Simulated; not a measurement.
# RuZn6, r2SCAN with spin-orbit coupling: a self-consistent calculation at fixed positions

Program: an electronic-structure code (development build), plane waves with its own PAW datasets. The cell is a crystal's, with a point defect. It was generated, and needn't be a real material.

## Input

Lengths are in Å, energies in eV and positions fractional. Keys for the starting density, mixing and convergence are left out.

```yaml
crystal:
  lattice:
    - [0.028787, 3.767442, 0.054482]
    - [3.772991, 0.028787, 0.037955]
    - [1.822587, 1.785718, -7.504238]
  atoms:
    - { symbol: Ru, position: [0.847346, 0.864161, 0.221709] }
    - { symbol: Zn, position: [0.41513, 0.076799, 0.028824] }
    - { symbol: Zn, position: [0.008063, 0.566871, 0.004059] }
    - { symbol: Zn, position: [0.75513, 0.185185, 0.524249] }
    - { symbol: Zn, position: [0.24742, 0.791169, 0.501457] }
    - { symbol: Zn, position: [0.641716, 0.661642, 0.724612] }
    - { symbol: Zn, position: [0.362865, 0.411618, 0.232655] }
kpoints:
  mp_grid: { grid: [5, 5, 3], shift: [0.5, 0.5, 0.5] }
magnetization:
  noncollinear: true
  spin_orbit: true
scf:
  occupations: { method: gaussian, width: 0.2953 }
hamiltonian:
  pseudopotentials: { kind: paw_fr }
  xc: r2scan
basis:
  ecutwfc: 500
```

## Result

- Free energy: -25822.8819 eV per cell, -3688.9831 eV per atom (its zero depends on the PAW datasets)
- Energy extrapolated to zero smearing: -25822.8280 eV per cell
- Valence electrons: 88
- k-points at the start of the run: 38
- Spin: spinor wavefunctions, with every site's spin moment under 0.01 μB

Electrons near each atom are the smooth valence density's integral over a sphere (radii in Å: Ru 1.40, Zn 1.40). The spheres may overlap, only waves up to 11 Å⁻¹ are summed, and the values aren't ionic charges.

| Atom | Electrons |
|---|---|
| Ru 1 | 15.41 |
| Zn 2 | 11.75 |
| Zn 3 | 11.72 |
| Zn 4 | 11.46 |
| Zn 5 | 11.42 |
| Zn 6 | 11.38 |
| Zn 7 | 11.71 |

Long-wave Fourier components of the smooth valence density, as the integral over the cell of the density times exp(-iG·r), in electrons:

| h k l | d, Å | Re | Im |
|---|---|---|---|
| 0 0 1 | 7.547 | 2.00 | -15.0 |
| 0 0 2 | 3.773 | 7.58 | -16.0 |
| 1 0 0 | 3.679 | -3.60 | 4.27 |
| 0 1 0 | 3.677 | 0.55 | 11.5 |
| 0 1 1 | 3.642 | -8.86 | -6.24 |
| 1 0 1 | 3.629 | -4.76 | -10.1 |
| 1 0 -1 | 3.058 | 9.17 | -0.75 |
| 0 1 -1 | 3.048 | -1.08 | 2.90 |
| 0 1 2 | 2.989 | 10.4 | -11.3 |
| 1 0 2 | 2.974 | 11.5 | -9.19 |
| 1 1 1 | 2.685 | -6.52 | 6.87 |
| 1 -1 0 | 2.646 | -2.24 | -4.03 |
| 1 1 0 | 2.558 | -3.20 | 12.3 |
| 0 0 3 | 2.516 | -3.39 | 6.32 |

This state isn't known to be the ground state.
